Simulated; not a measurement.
# O6W2, r2SCAN +U with spin-orbit coupling: a self-consistent calculation at fixed positions

Program: an electronic-structure code (development build), plane waves with its own PAW datasets. The cell is strained, with displaced atoms. It was generated, and needn't be a real material.

## Input

Lengths are in Å, energies in eV and positions fractional. Keys for the starting density, mixing and convergence are left out.

```yaml
crystal:
  lattice:
    - [5.48914897, 0.01095887, -0.00092461]
    - [0.01095887, 5.51103197, 0.00694071]
    - [-0.00062301, 0.00467667, 3.70703283]
  atoms:
    - { symbol: O, position: [0.24774585, 0.24672901, 0.47427217] }
    - { symbol: O, position: [0.75196889, 0.7520583, 0.52332213] }
    - { symbol: W, position: [0.25198974, 0.24951874, 0.91895363], spin: 1, spin_axis: [-0.00017, 0.00126, 1.0] }
    - { symbol: W, position: [0.74999903, 0.7518515, 0.07696053], spin: 1, spin_axis: [-0.00017, 0.00126, 1.0] }
    - { symbol: O, position: [0.00455493, 0.00117527, 0.00157989] }
    - { symbol: O, position: [0.50232901, 0.99945765, 0.00197127] }
    - { symbol: O, position: [0.50125638, 0.50215169, 0.99760503] }
    - { symbol: O, position: [0.99923274, 0.49963993, 0.9971758] }
kpoints:
  mp_grid: { grid: [4, 3, 5], shift: [0.0, 0.5, 0.5] }
magnetization:
  noncollinear: true
  spin_orbit: true
scf:
  occupations: { method: fermi_dirac, width: 0.0267 }
hamiltonian:
  pseudopotentials: { kind: paw_fr }
  xc: r2scan
  hubbard:
    projectors: all-electron-ortho-atomic
    sites: [{ species: W, l: d, u_eff: 1.15 }]
basis:
  ecutwfc: 500
```

## Result

- Free energy: -24156.2785 eV per cell, -3019.5348 eV per atom (its zero depends on the PAW datasets)
- Energy extrapolated to zero smearing: -24156.2785 eV per cell
- Valence electrons: 64
- k-points at the start of the run: 60
- Spin: spinor wavefunctions, with every site's spin moment under 0.01 μB

Electrons near each atom are the smooth valence density's integral over a sphere (radii in Å: O 0.95, W 1.40). The spheres may overlap, only waves up to 11 Å⁻¹ are summed, and the values aren't ionic charges.

| Atom | Electrons |
|---|---|
| O 1 | 6.01 |
| O 2 | 6.01 |
| W 3 | 13.60 |
| W 4 | 13.60 |
| O 5 | 5.76 |
| O 6 | 5.78 |
| O 7 | 5.76 |
| O 8 | 5.76 |

Eigenvalues of the Hubbard occupation matrices (spin and orbital together):

- W 3 5d: 0.32 0.32 0.34 0.34 0.35 0.35 0.38 0.38 0.40 0.40
- W 4 5d: 0.32 0.33 0.34 0.34 0.35 0.35 0.38 0.38 0.40 0.40

Long-wave Fourier components of the smooth valence density, as the integral over the cell of the density times exp(-iG·r), in electrons:

| h k l | d, Å | Re | Im |
|---|---|---|---|
| 0 1 0 | 5.511 | 0.34 | 0.04 |
| 1 0 0 | 5.489 | 0.02 | 0.00 |
| 1 1 0 | 3.897 | -27.8 | -0.14 |
| 1 -1 0 | 3.881 | 27.8 | -0.06 |
| 0 0 1 | 3.707 | 25.2 | 0.17 |
| 0 1 1 | 3.079 | 5.53 | -0.18 |
| 1 0 -1 | 3.073 | -5.77 | 0.09 |
| 0 1 -1 | 3.072 | -5.62 | 0.39 |
| 1 0 1 | 3.072 | 5.37 | 0.05 |
| 0 2 0 | 2.756 | -4.29 | -0.09 |
| 2 0 0 | 2.745 | -4.27 | -0.26 |
| 1 1 1 | 2.688 | -2.69 | -0.15 |
| 1 1 -1 | 2.684 | -2.62 | 0.00 |
| 1 -1 -1 | 2.683 | 2.56 | -0.07 |

This state isn't known to be the ground state.
